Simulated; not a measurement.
# Fe4N2, PBEsol +U: a self-consistent calculation at fixed positions

Program: an electronic-structure code (development build), plane waves with its own PAW datasets. The cell is a known structure type with other elements put in, at an estimated volume. It was generated, and needn't be a real material.

## Input

Lengths are in Å, energies in eV and positions fractional. Keys for the starting density, mixing and convergence are left out.

```yaml
crystal:
  lattice:
    - [2.864027, 0.0, 0.0]
    - [0.0, 4.622592, 0.0]
    - [0.0, 0.0, 4.360328]
  atoms:
    - { symbol: Fe, position: [0.0, 0.325, 0.261], spin: 4.0 }
    - { symbol: Fe, position: [0.5, 0.175, 0.761], spin: 4.0 }
    - { symbol: Fe, position: [0.0, 0.675, 0.739], spin: 4.0 }
    - { symbol: Fe, position: [0.5, 0.825, 0.239], spin: 4.0 }
    - { symbol: "N", position: [0.0, 0.0, 0.0] }
    - { symbol: "N", position: [0.5, 0.5, 0.5] }
kpoints:
  mp_grid: { grid: [6, 4, 4], shift: [0.0, 0.5, 0.0] }
magnetization:
  spin_polarized: true
scf:
  occupations: { method: fermi_dirac }
hamiltonian:
  pseudopotentials: { kind: paw }
  xc: pbesol
  hubbard:
    projectors: all-electron-ortho-atomic
    sites:
      - { species: Fe, l: d, u_eff: 5.41 }
      - { species: "N", l: p, u_eff: 0.0 }
    v: [{ species: [Fe, "N"], l: [d, p], v: 0.93, r_cut: 2.262 }]
basis:
  ecutwfc: 420
```

## Result

- Free energy: -18540.3028 eV per cell, -3090.0505 eV per atom (its zero depends on the PAW datasets)
- Energy extrapolated to zero smearing: -18540.2844 eV per cell
- Valence electrons: 74
- k-points at the start of the run: 48 (the crystal's symmetry wasn't imposed)
- Spin: collinear
- Total spin moment of the cell: about 0.0 μB

Electrons near each atom are the smooth valence density's integral over a sphere (radii in Å: Fe 1.40, N 1.02). The spheres may overlap, only waves up to 11 Å⁻¹ are summed, and the values aren't ionic charges. The spin moments are the program's own, from other spheres that don't overlap.

| Atom | Electrons | Spin moment, μB |
|---|---|---|
| Fe 1 | 16.44 | -2.73 |
| Fe 2 | 16.44 | 2.73 |
| Fe 3 | 16.44 | -2.73 |
| Fe 4 | 16.44 | 2.73 |
| N 5 | 5.24 | 0.09 |
| N 6 | 5.24 | -0.09 |

Long-wave Fourier components of the smooth valence density, as the integral over the cell of the density times exp(-iG·r), in electrons:

| h k l | d, Å | Re | Im |
|---|---|---|---|
| 0 1 1 | 3.172 | 8.37 | 0.00 |
| 0 1 -1 | 3.172 | 8.37 | 0.00 |
| 1 1 0 | 2.435 | -12.5 | 0.00 |
| 1 -1 0 | 2.435 | -12.5 | 0.00 |
| 1 0 1 | 2.394 | 2.69 | 0.00 |
| 1 0 -1 | 2.394 | 2.69 | 0.00 |
| 0 2 0 | 2.311 | -17.3 | 0.00 |
| 0 0 2 | 2.180 | -31.2 | 0.00 |
| 1 1 1 | 2.126 | -31.6 | 0.00 |
| 1 1 -1 | 2.126 | 31.6 | 0.00 |
| 1 -1 1 | 2.126 | 31.6 | 0.00 |
| 1 -1 -1 | 2.126 | -31.6 | 0.00 |
| 0 2 1 | 2.042 | 27.7 | 0.00 |
| 0 2 -1 | 2.042 | -27.7 | 0.00 |

This state isn't known to be the ground state.
